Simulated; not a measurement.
# Y2K2S4, r2SCAN: a self-consistent calculation at fixed positions

Program: an electronic-structure code (development build), plane waves with its own PAW datasets. The cell is strained, with displaced atoms. It was generated, and needn't be a real material.

## Input

Lengths are in Å, energies in eV and positions fractional. Keys for the starting density, mixing and convergence are left out.

```yaml
crystal:
  lattice:
    - [6.039422, 3.486463, 0.002648]
    - [-2.0096, 3.480331, -0.000444]
    - [0.001034, -2.32055, 7.309706]
  atoms:
    - { symbol: "Y", position: [0.22419, 0.803128, 0.460553] }
    - { symbol: "Y", position: [0.734093, 0.253856, 0.560624] }
    - { symbol: K, position: [0.95501, 0.990716, 0.019341] }
    - { symbol: K, position: [0.479015, 0.498248, 0.041199] }
    - { symbol: S, position: [0.118527, 0.263104, 0.692385] }
    - { symbol: S, position: [0.62643, 0.839772, 0.721504] }
    - { symbol: S, position: [0.386274, 0.10035, 0.309697] }
    - { symbol: S, position: [0.877076, 0.625063, 0.299691] }
kpoints:
  mp_grid: { grid: [3, 5, 3], shift: [0.0, 0.0, 0.5] }
magnetization:
  spin_polarized: false
scf:
  occupations: { method: fermi_dirac }
  lower_state_search: "off"
hamiltonian:
  pseudopotentials: { kind: paw }
  xc: r2scan
basis:
  ecutwfc: 500
```

## Result

- Free energy: -14442.8269 eV per cell, -1805.3534 eV per atom (its zero depends on the PAW datasets)
- Energy extrapolated to zero smearing: -14442.8269 eV per cell
- Valence electrons: 64
- k-points at the start of the run: 23
- Spin: not polarised

Electrons near each atom are the smooth valence density's integral over a sphere (radii in Å: Y 1.40, K 1.40, S 1.32). The spheres may overlap, only waves up to 11 Å⁻¹ are summed, and the values aren't ionic charges.

| Atom | Electrons |
|---|---|
| Y 1 | 9.17 |
| Y 2 | 8.88 |
| K 3 | 7.88 |
| K 4 | 7.87 |
| S 5 | 5.46 |
| S 6 | 5.51 |
| S 7 | 5.59 |
| S 8 | 5.41 |

Long-wave Fourier components of the smooth valence density, as the integral over the cell of the density times exp(-iG·r), in electrons:

| h k l | d, Å | Re | Im |
|---|---|---|---|
| 0 0 1 | 7.310 | -8.77 | -1.62 |
| 1 0 0 | 6.888 | 0.39 | 1.61 |
| 1 0 -1 | 5.457 | 4.06 | 1.63 |
| 1 0 1 | 4.662 | -5.57 | 2.38 |
| 0 1 -1 | 3.875 | -7.37 | -0.59 |
| 0 1 0 | 3.875 | 4.24 | -0.12 |
| 0 0 2 | 3.655 | 9.31 | -4.77 |
| 1 0 -2 | 3.460 | -5.51 | -2.08 |
| 2 0 0 | 3.444 | -0.56 | 1.38 |
| 1 -1 0 | 3.439 | 1.97 | -2.45 |
| 1 1 -1 | 3.439 | 0.60 | 4.81 |
| 2 0 -1 | 3.322 | 7.32 | 9.82 |
| 1 -1 1 | 3.319 | 8.96 | 6.33 |
| 1 1 0 | 3.319 | 10.4 | -1.01 |

This state isn't known to be the ground state.
